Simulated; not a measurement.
# Pb3TiF4Br4, r2SCAN: a self-consistent calculation at fixed positions

Program: an electronic-structure code (development build), plane waves with its own PAW datasets. The cell is a crystal's, with a point defect. It was generated, and needn't be a real material.

## Input

Lengths are in Å, energies in eV and positions fractional. Keys for the starting density, mixing and convergence are left out.

```yaml
crystal:
  lattice:
    - [8.01831, 0.059972, 0.027105]
    - [0.029986, 4.084795, -0.012665]
    - [0.024608, -0.022996, 7.410851]
  atoms:
    - { symbol: Pb, position: [0.991995, 0.446407, 0.19471] }
    - { symbol: Pb, position: [0.470144, 0.456473, 0.150458] }
    - { symbol: Ti, position: [0.259435, 0.980054, 0.793731] }
    - { symbol: Pb, position: [0.759571, 0.984137, 0.795667] }
    - { symbol: F, position: [0.011305, 0.003111, 0.00802] }
    - { symbol: F, position: [0.501239, 0.011627, 0.005143] }
    - { symbol: F, position: [0.229339, 0.516472, 0.982107] }
    - { symbol: F, position: [0.749962, 0.462213, 0.965955] }
    - { symbol: Br, position: [0.028195, 0.54618, 0.654457] }
    - { symbol: Br, position: [0.492206, 0.479091, 0.665775] }
    - { symbol: Br, position: [0.228572, 0.947728, 0.344569] }
    - { symbol: Br, position: [0.743299, 0.983377, 0.404934] }
kpoints:
  mp_grid: { grid: [3, 5, 3], shift: [0.5, 0.5, 0.5] }
magnetization:
  spin_polarized: false
scf:
  occupations: { method: fermi_dirac, width: 0.0146 }
  lower_state_search: "off"
hamiltonian:
  pseudopotentials: { kind: paw }
  xc: r2scan
basis:
  ecutwfc: 500
```

## Result

- Free energy: -52685.3958 eV per cell, -4390.4496 eV per atom (its zero depends on the PAW datasets)
- Energy extrapolated to zero smearing: -52685.3916 eV per cell
- Valence electrons: 110
- k-points at the start of the run: 23
- Spin: not polarised

Electrons near each atom are the smooth valence density's integral over a sphere (radii in Å: Pb 1.40, Ti 1.40, F 0.96, Br 1.40). The spheres may overlap, only waves up to 11 Å⁻¹ are summed, and the values aren't ionic charges.

| Atom | Electrons |
|---|---|
| Pb 1 | 11.81 |
| Pb 2 | 11.88 |
| Ti 3 | 10.36 |
| Pb 4 | 11.83 |
| F 5 | 6.73 |
| F 6 | 6.77 |
| F 7 | 6.73 |
| F 8 | 6.74 |
| Br 9 | 6.15 |
| Br 10 | 6.14 |
| Br 11 | 6.15 |
| Br 12 | 6.13 |

Long-wave Fourier components of the smooth valence density, as its integral over the cell times exp(-iG·r), in electrons:

| h k l | d, Å | Re | Im |
|---|---|---|---|
| 1 0 0 | 8.018 | 1.70 | -1.79 |
| 0 0 1 | 7.411 | 29.5 | 4.01 |
| 1 0 1 | 5.460 | -5.54 | -4.09 |
| 1 0 -1 | 5.424 | 1.14 | 0.43 |
| 0 1 0 | 4.084 | 0.20 | -2.40 |
| 2 0 0 | 4.009 | 0.18 | 1.41 |
| 0 0 2 | 3.705 | -4.44 | -1.82 |
| 1 1 0 | 3.661 | 2.76 | 4.09 |
| 1 -1 0 | 3.618 | -3.07 | 0.88 |
| 0 1 -1 | 3.587 | 1.52 | -21.3 |
| 0 1 1 | 3.568 | -9.28 | 12.3 |
| 2 0 1 | 3.536 | 5.90 | -20.1 |
| 2 0 -1 | 3.516 | 3.19 | 23.2 |
| 1 0 2 | 3.372 | -6.43 | 4.66 |

This state isn't known to be the ground state.
